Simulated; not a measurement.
# C2Rh4B4Ce2, PBE: a self-consistent calculation at fixed positions

Program: an electronic-structure code (development build), plane waves with its own PAW datasets. The cell is strained, with displaced atoms. It was generated, and needn't be a real material.

## Input

Lengths are in Å, energies in eV and positions fractional. Keys for the starting density, mixing and convergence are left out.

```yaml
crystal:
  lattice:
    - [-2.01702, 1.89766, 5.135126]
    - [3.930292, -0.025697, -0.029476]
    - [-0.051394, 7.786213, -0.093268]
  atoms:
    - { symbol: C, position: [0.982455, 0.023919, 0.00315] }
    - { symbol: C, position: [0.022077, 0.98623, 0.501739] }
    - { symbol: Rh, position: [0.494986, 0.24886, 0.632903] }
    - { symbol: Rh, position: [0.512996, 0.243633, 0.134461] }
    - { symbol: Rh, position: [0.490082, 0.728227, 0.884859] }
    - { symbol: Rh, position: [0.497534, 0.759155, 0.381144] }
    - { symbol: B, position: [0.307557, 0.125735, 0.930567] }
    - { symbol: B, position: [0.297949, 0.156893, 0.422513] }
    - { symbol: B, position: [0.706446, 0.847776, 0.567311] }
    - { symbol: B, position: [0.711962, 0.838568, 0.072623] }
    - { symbol: Ce, position: [0.998547, 0.505273, 0.263554] }
    - { symbol: Ce, position: [0.009741, 0.500389, 0.745739] }
kpoints:
  mp_grid: { grid: [4, 5, 3], shift: [0.0, 0.5, 0.5] }
magnetization:
  spin_polarized: false
scf:
  occupations: { method: fermi_dirac }
  lower_state_search: "off"
hamiltonian:
  pseudopotentials: { kind: paw }
  xc: pbe
basis:
  ecutwfc: 420
```

## Result

- Free energy: -39894.7256 eV per cell, -3324.5605 eV per atom (its zero depends on the PAW datasets)
- Energy extrapolated to zero smearing: -39894.5653 eV per cell
- Valence electrons: 112
- k-points at the start of the run: 31
- Spin: not polarised

Electrons near each atom are the smooth valence density's integral over a sphere (radii in Å: C 1.06, Rh 1.40, B 1.15, Ce 1.40). The spheres may overlap, only waves up to 11 Å⁻¹ are summed, and the values aren't ionic charges.

| Atom | Electrons |
|---|---|
| C 1 | 4.07 |
| C 2 | 4.14 |
| Rh 3 | 16.54 |
| Rh 4 | 16.58 |
| Rh 5 | 16.54 |
| Rh 6 | 16.60 |
| B 7 | 3.09 |
| B 8 | 3.55 |
| B 9 | 3.11 |
| B 10 | 3.55 |
| Ce 11 | 9.29 |
| Ce 12 | 9.29 |

Long-wave Fourier components of the smooth valence density, as its integral over the cell times exp(-iG·r), in electrons:

| h k l | d, Å | Re | Im |
|---|---|---|---|
| 0 0 1 | 7.339 | -0.97 | -0.57 |
| 1 0 0 | 5.142 | -36.8 | -0.83 |
| 1 0 1 | 5.085 | 1.16 | 1.68 |
| 1 -1 0 | 3.690 | -3.61 | -0.12 |
| 1 0 -1 | 3.674 | -2.61 | 0.98 |
| 0 0 2 | 3.670 | -2.17 | 0.65 |
| 0 1 0 | 3.652 | -2.67 | 0.13 |
| 1 0 2 | 3.611 | -0.50 | 0.47 |
| 1 -1 1 | 3.478 | 0.19 | 3.52 |
| 0 1 1 | 3.426 | -0.42 | -2.06 |
| 1 -1 -1 | 3.141 | 0.76 | -0.69 |
| 0 1 -1 | 3.133 | -0.93 | 1.49 |
| 1 -1 2 | 2.784 | -22.5 | 4.28 |
| 0 1 2 | 2.747 | -22.7 | 2.44 |

This state isn't known to be the ground state.
